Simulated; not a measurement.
# Li2Al2O4, PBE: a self-consistent calculation at fixed positions

Program: an electronic-structure code (development build), plane waves with its own PAW datasets. The cell is disordered. It was generated, and needn't be a real material.

## Input

Lengths are in Å, energies in eV and positions fractional. Keys for the starting density, mixing and convergence are left out.

```yaml
crystal:
  lattice:
    - [4.642213, -0.321208, -0.136]
    - [-0.687618, 3.706995, -0.027039]
    - [0.183728, 0.627951, 3.950159]
  atoms:
    - { symbol: Li, position: [0.161156, 0.103202, 0.420505] }
    - { symbol: Li, position: [0.664376, 0.485126, 0.403965] }
    - { symbol: Al, position: [0.110008, 0.639658, 0.064165] }
    - { symbol: Al, position: [0.583677, 0.037201, 0.029483] }
    - { symbol: O, position: [0.003969, 0.10512, 0.891276] }
    - { symbol: O, position: [0.303067, 0.657725, 0.6193] }
    - { symbol: O, position: [0.718101, 0.625163, 0.872761] }
    - { symbol: O, position: [0.730631, 0.975392, 0.582555] }
kpoints:
  mp_grid: { grid: [4, 5, 5], shift: [0.5, 0.5, 0.5] }
magnetization:
  spin_polarized: false
scf:
  occupations: { method: fermi_dirac }
  lower_state_search: "off"
hamiltonian:
  pseudopotentials: { kind: paw }
  xc: pbe
basis:
  ecutwfc: 420
```

## Result

- Free energy: -3747.4784 eV per cell, -468.4348 eV per atom (its zero depends on the PAW datasets)
- Energy extrapolated to zero smearing: -3747.4305 eV per cell
- Valence electrons: 36
- k-points at the start of the run: 50
- Spin: not polarised

Electrons near each atom are the smooth valence density's integral over a sphere (radii in Å: Li 1.40, Al 1.40, O 0.95). The spheres may overlap, only waves up to 11 Å⁻¹ are summed, and the values aren't ionic charges.

| Atom | Electrons |
|---|---|
| Li 1 | 3.70 |
| Li 2 | 3.74 |
| Al 3 | 2.90 |
| Al 4 | 2.86 |
| O 5 | 5.72 |
| O 6 | 5.60 |
| O 7 | 5.77 |
| O 8 | 5.68 |

Long-wave Fourier components of the smooth valence density, as the integral over the cell of the density times exp(-iG·r), in electrons:

| h k l | d, Å | Re | Im |
|---|---|---|---|
| 1 0 0 | 4.504 | 1.77 | 4.91 |
| 0 0 1 | 3.962 | -2.22 | 9.82 |
| 0 1 0 | 3.613 | 2.41 | 4.28 |
| 1 -1 0 | 3.247 | 6.21 | 6.05 |
| 1 0 1 | 3.039 | 2.05 | 3.24 |
| 1 0 -1 | 2.914 | 6.25 | 1.22 |
| 0 1 1 | 2.886 | -4.83 | -1.19 |
| 1 -1 -1 | 2.644 | 9.43 | -5.50 |
| 1 1 0 | 2.524 | 4.56 | -4.05 |
| 0 1 -1 | 2.495 | 2.39 | -2.23 |
| 1 -1 1 | 2.397 | -0.85 | -1.89 |
| 1 1 1 | 2.260 | -1.85 | -3.17 |
| 2 0 0 | 2.252 | -7.32 | -3.08 |
| 2 -1 0 | 2.174 | 5.11 | 5.54 |

This state isn't known to be the ground state.
